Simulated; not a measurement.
# O6Ti2Co2, PBE: a self-consistent calculation at fixed positions

Program: an electronic-structure code (development build), plane waves with its own PAW datasets. The cell is strained, with displaced atoms. It was generated, and needn't be a real material.

## Input

Lengths are in Å, energies in eV and positions fractional. Keys for the starting density, mixing and convergence are left out.

```yaml
crystal:
  lattice:
    - [2.361374, -4.511742, 0.005472]
    - [-0.048578, 2.842666, -4.110474]
    - [3.144411, 4.478779, 0.0359]
  atoms:
    - { symbol: O, position: [0.492279, 0.735391, 0.660773] }
    - { symbol: O, position: [0.317881, 0.15806, 0.664233] }
    - { symbol: O, position: [0.848716, 0.469406, 0.614289] }
    - { symbol: O, position: [0.515146, 0.251738, 0.35295] }
    - { symbol: O, position: [0.74535, 0.845607, 0.361396] }
    - { symbol: O, position: [0.130701, 0.513516, 0.323787] }
    - { symbol: Ti, position: [0.157703, 0.864285, 0.461529] }
    - { symbol: Ti, position: [0.853301, 0.1479, 0.572633] }
    - { symbol: Co, position: [0.369063, 0.681543, 0.059991] }
    - { symbol: Co, position: [0.666925, 0.366047, 0.965277] }
kpoints:
  mp_grid: { grid: [4, 5, 4], shift: [0.0, 0.5, 0.0] }
magnetization:
  spin_polarized: false
scf:
  occupations: { method: fermi_dirac }
  lower_state_search: "off"
hamiltonian:
  pseudopotentials: { kind: paw }
  xc: pbe
basis:
  ecutwfc: 420
```

## Result

- Free energy: -18650.9544 eV per cell, -1865.0954 eV per atom (its zero depends on the PAW datasets)
- Energy extrapolated to zero smearing: -18650.7516 eV per cell
- Valence electrons: 94
- k-points at the start of the run: 42
- Spin: not polarised

Electrons near each atom are the smooth valence density's integral over a sphere (radii in Å: O 0.95, Ti 1.40, Co 1.39). The spheres may overlap, only waves up to 11 Å⁻¹ are summed, and the values aren't ionic charges.

| Atom | Electrons |
|---|---|
| O 1 | 5.75 |
| O 2 | 5.68 |
| O 3 | 5.82 |
| O 4 | 5.77 |
| O 5 | 5.73 |
| O 6 | 5.65 |
| Ti 7 | 12.62 |
| Ti 8 | 12.62 |
| Co 9 | 16.56 |
| Co 10 | 16.37 |

Long-wave Fourier components of the smooth valence density, as the integral over the cell of the density times exp(-iG·r), in electrons:

| h k l | d, Å | Re | Im |
|---|---|---|---|
| 0 0 1 | 4.656 | -8.09 | -0.87 |
| 1 0 0 | 4.186 | -12.7 | 2.65 |
| 1 -1 -1 | 4.169 | -9.43 | 0.18 |
| 0 1 0 | 4.118 | -9.31 | 1.29 |
| 1 -1 0 | 3.728 | -15.1 | -1.67 |
| 1 0 -1 | 3.706 | -12.8 | 0.61 |
| 0 1 1 | 3.652 | -10.3 | 3.89 |
| 1 0 1 | 2.736 | -25.2 | 0.62 |
| 0 1 -1 | 2.719 | -26.9 | -0.03 |
| 1 -1 -2 | 2.718 | -27.1 | -9.03 |
| 2 -1 -1 | 2.546 | 22.7 | 1.94 |
| 1 1 0 | 2.499 | 23.8 | -5.72 |
| 1 -2 -1 | 2.498 | 25.5 | 8.43 |
| 1 -1 1 | 2.366 | 0.47 | 1.73 |

This state isn't known to be the ground state. Spin polarisation was switched off, and a magnetic state may lie much lower.
